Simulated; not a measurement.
# Cu2ZnSnS4, r2SCAN: a self-consistent calculation at fixed positions

Program: an electronic-structure code (development build), plane waves with its own PAW datasets. The cell is strained, with displaced atoms. It was generated, and needn't be a real material.

## Input

Lengths are in Å, energies in eV and positions fractional. Keys for the starting density, mixing and convergence are left out.

```yaml
crystal:
  lattice:
    - [-0.024674, 5.388084, 0.07048]
    - [5.396379, -0.024674, 0.141285]
    - [2.544813, 2.611348, -4.973195]
  atoms:
    - { symbol: Cu, position: [0.998315, 0.018836, 0.003792] }
    - { symbol: Cu, position: [0.735687, 0.225557, 0.510324] }
    - { symbol: Zn, position: [0.250744, 0.781155, 0.481577] }
    - { symbol: Sn, position: [0.480904, 0.478734, 0.020697] }
    - { symbol: S, position: [0.344738, 0.876232, 0.739984] }
    - { symbol: S, position: [0.126378, 0.129231, 0.245912] }
    - { symbol: S, position: [0.886718, 0.386215, 0.741049] }
    - { symbol: S, position: [0.627491, 0.637263, 0.244534] }
kpoints:
  mp_grid: { grid: [4, 4, 4], shift: [0.5, 0.5, 0.0] }
magnetization:
  spin_polarized: false
scf:
  occupations: { method: fermi_dirac }
  lower_state_search: "off"
hamiltonian:
  pseudopotentials: { kind: paw }
  xc: r2scan
total_charge: 2
basis:
  ecutwfc: 500
```

## Result

- Free energy: -26270.0637 eV per cell, -3283.7580 eV per atom (its zero depends on the PAW datasets)
- Energy extrapolated to zero smearing: -26269.9758 eV per cell
- Valence electrons: 86
- k-points at the start of the run: 32
- Spin: not polarised

Electrons near each atom are the smooth valence density's integral over a sphere (radii in Å: Cu 1.40, Zn 1.40, Sn 1.40, S 1.32). The spheres may overlap, only waves up to 11 Å⁻¹ are summed, and the values aren't ionic charges.

| Atom | Electrons |
|---|---|
| Cu 1 | 18.67 |
| Cu 2 | 18.44 |
| Zn 3 | 11.72 |
| Sn 4 | 12.48 |
| S 5 | 5.42 |
| S 6 | 5.63 |
| S 7 | 5.34 |
| S 8 | 5.40 |

Long-wave Fourier components of the smooth valence density, as its integral over the cell times exp(-iG·r), in electrons:

| h k l | d, Å | Re | Im |
|---|---|---|---|
| 0 0 1 | 5.072 | 0.51 | -1.89 |
| 0 1 0 | 4.870 | 10.5 | -9.77 |
| 1 0 0 | 4.812 | 5.42 | 4.79 |
| 1 0 1 | 4.705 | 6.10 | -5.93 |
| 0 1 1 | 4.657 | 3.56 | 3.92 |
| 1 -1 0 | 3.830 | 0.31 | 0.72 |
| 1 1 1 | 3.791 | 0.05 | -2.13 |
| 1 1 0 | 3.123 | 45.2 | -8.73 |
| 1 -1 1 | 3.085 | 46.7 | -9.75 |
| 1 -1 -1 | 3.029 | 45.2 | 14.4 |
| 1 1 2 | 2.956 | 44.1 | 9.60 |
| 0 1 -1 | 2.937 | 1.02 | 2.85 |
| 1 0 -1 | 2.900 | 9.46 | -7.77 |
| 1 0 2 | 2.829 | 8.36 | 7.16 |

This state isn't known to be the ground state.
